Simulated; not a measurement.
# Er2H6, PBE: a self-consistent calculation at fixed positions

Program: an electronic-structure code (development build), plane waves with its own PAW datasets. The cell is a known structure type with other elements put in, at an estimated volume. It was generated, and needn't be a real material.

## Input

Lengths are in Å, energies in eV and positions fractional. Keys for the starting density, mixing and convergence are left out.

```yaml
crystal:
  lattice:
    - [4.21970387, 0.0, 0.0]
    - [0.0, 4.21970387, 0.0]
    - [0.0, 0.0, 4.21970387]
  atoms:
    - { symbol: Er, position: [0.0, 0.0, 0.0], spin: 3.0 }
    - { symbol: Er, position: [0.5, 0.5, 0.5], spin: -3.0 }
    - { symbol: H, position: [0.25, 0.0, 0.5] }
    - { symbol: H, position: [0.5, 0.75, 0.0] }
    - { symbol: H, position: [0.75, 0.0, 0.5] }
    - { symbol: H, position: [0.5, 0.25, 0.0] }
    - { symbol: H, position: [0.0, 0.5, 0.75] }
    - { symbol: H, position: [0.0, 0.5, 0.25] }
kpoints:
  mp_grid: { grid: [4, 4, 4], shift: [0.5, 0.5, 0.5] }
magnetization:
  spin_polarized: true
scf:
  occupations: { method: fermi_dirac }
hamiltonian:
  pseudopotentials: { kind: paw }
  xc: pbe
basis:
  ecutwfc: 420
```

## Result

- Free energy: -24273.3567 eV per cell, -3034.1696 eV per atom (its zero depends on the PAW datasets)
- Energy extrapolated to zero smearing: -24273.3416 eV per cell
- Valence electrons: 50
- k-points at the start of the run: 4
- Spin: collinear
- Total spin moment of the cell: about 0.0 μB

Electrons near each atom are the smooth valence density's integral over a sphere (radii in Å: Er 1.40, H 0.66). The spheres may overlap, only waves up to 11 Å⁻¹ are summed, and the values aren't ionic charges. The spin moments are the program's own, from other spheres that don't overlap.

| Atom | Electrons | Spin moment, μB |
|---|---|---|
| Er 1 | 19.84 | 2.73 |
| Er 2 | 19.84 | -2.73 |
| H 3 | 0.65 | 0.00 |
| H 4 | 0.65 | 0.00 |
| H 5 | 0.65 | 0.00 |
| H 6 | 0.65 | 0.00 |
| H 7 | 0.65 | 0.00 |
| H 8 | 0.65 | 0.00 |

Long-wave Fourier components of the smooth valence density, as its integral over the cell times exp(-iG·r), in electrons:

| h k l | d, Å | Re | Im |
|---|---|---|---|
| 0 1 1 | 2.984 | 27.2 | 0.00 |
| 0 1 -1 | 2.984 | 27.2 | 0.00 |
| 1 0 1 | 2.984 | 27.2 | 0.00 |
| 1 0 -1 | 2.984 | 27.2 | 0.00 |
| 1 1 0 | 2.984 | 27.2 | 0.00 |
| 1 -1 0 | 2.984 | 27.2 | 0.00 |
| 0 0 2 | 2.110 | 22.6 | 0.00 |
| 0 2 0 | 2.110 | 22.6 | 0.00 |
| 2 0 0 | 2.110 | 22.6 | 0.00 |
| 0 1 2 | 1.887 | 1.65 | 0.00 |
| 0 1 -2 | 1.887 | 1.65 | 0.00 |
| 0 2 1 | 1.887 | -1.65 | 0.00 |
| 0 2 -1 | 1.887 | -1.65 | 0.00 |
| 1 0 2 | 1.887 | -1.65 | 0.00 |

This state isn't known to be the ground state. An open f shell has many self-consistent states, and a run often ends in a higher one.
